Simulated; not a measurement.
# TeZn, r2SCAN: a self-consistent calculation at fixed positions

Program: an electronic-structure code (development build), plane waves with its own PAW datasets. The cell matches entry 1010535 of the Crystallography Open Database, at 1.019 times its volume per atom.

## Input

Lengths are in Å, energies in eV and positions fractional. Keys for the starting density, mixing and convergence are left out.

```yaml
crystal:
  lattice:
    - [0.0, 3.054402, 3.054402]
    - [3.054402, 0.0, 3.054402]
    - [3.054402, 3.054402, 0.0]
  atoms:
    - { symbol: Te, position: [0.0, 0.0, 0.0] }
    - { symbol: Zn, position: [0.5, 0.5, 0.5] }
kpoints:
  mp_grid: { grid: [5, 5, 5], shift: [0.0, 0.0, 0.0] }
magnetization:
  spin_polarized: false
scf:
  occupations: { method: fermi_dirac }
  lower_state_search: "off"
hamiltonian:
  pseudopotentials: { kind: paw }
  xc: r2scan
basis:
  ecutwfc: 500
```

## Result

- Free energy: -10320.6727 eV per cell, -5160.3364 eV per atom (its zero depends on the PAW datasets)
- Energy extrapolated to zero smearing: -10320.6529 eV per cell
- Valence electrons: 28
- k-points at the start of the run: 10
- Spin: not polarised

Electrons near each atom are the smooth valence density's integral over a sphere (radii in Å: Te 1.40, Zn 1.40). The spheres may overlap, only waves up to 11 Å⁻¹ are summed, and the values aren't ionic charges.

| Atom | Electrons |
|---|---|
| Te 1 | 14.03 |
| Zn 2 | 10.76 |

Long-wave Fourier components of the smooth valence density, as the integral over the cell of the density times exp(-iG·r), in electrons:

| h k l | d, Å | Re | Im |
|---|---|---|---|
| 0 0 1 | 3.527 | 1.61 | 0.00 |
| 0 1 0 | 3.527 | 1.61 | 0.00 |
| 1 0 0 | 3.527 | 1.61 | 0.00 |
| 1 1 1 | 3.527 | 1.61 | 0.00 |
| 0 1 1 | 3.054 | 18.0 | 0.00 |
| 1 0 1 | 3.054 | 18.0 | 0.00 |
| 1 1 0 | 3.054 | 18.0 | 0.00 |
| 0 1 -1 | 2.160 | 13.4 | 0.00 |
| 1 0 -1 | 2.160 | 13.4 | 0.00 |
| 1 1 2 | 2.160 | 13.4 | 0.00 |
| 1 2 1 | 2.160 | 13.4 | 0.00 |
| 1 -1 0 | 2.160 | 13.4 | 0.00 |
| 2 1 1 | 2.160 | 13.4 | 0.00 |
| 1 1 -1 | 1.842 | -0.72 | 0.00 |

This state isn't known to be the ground state.
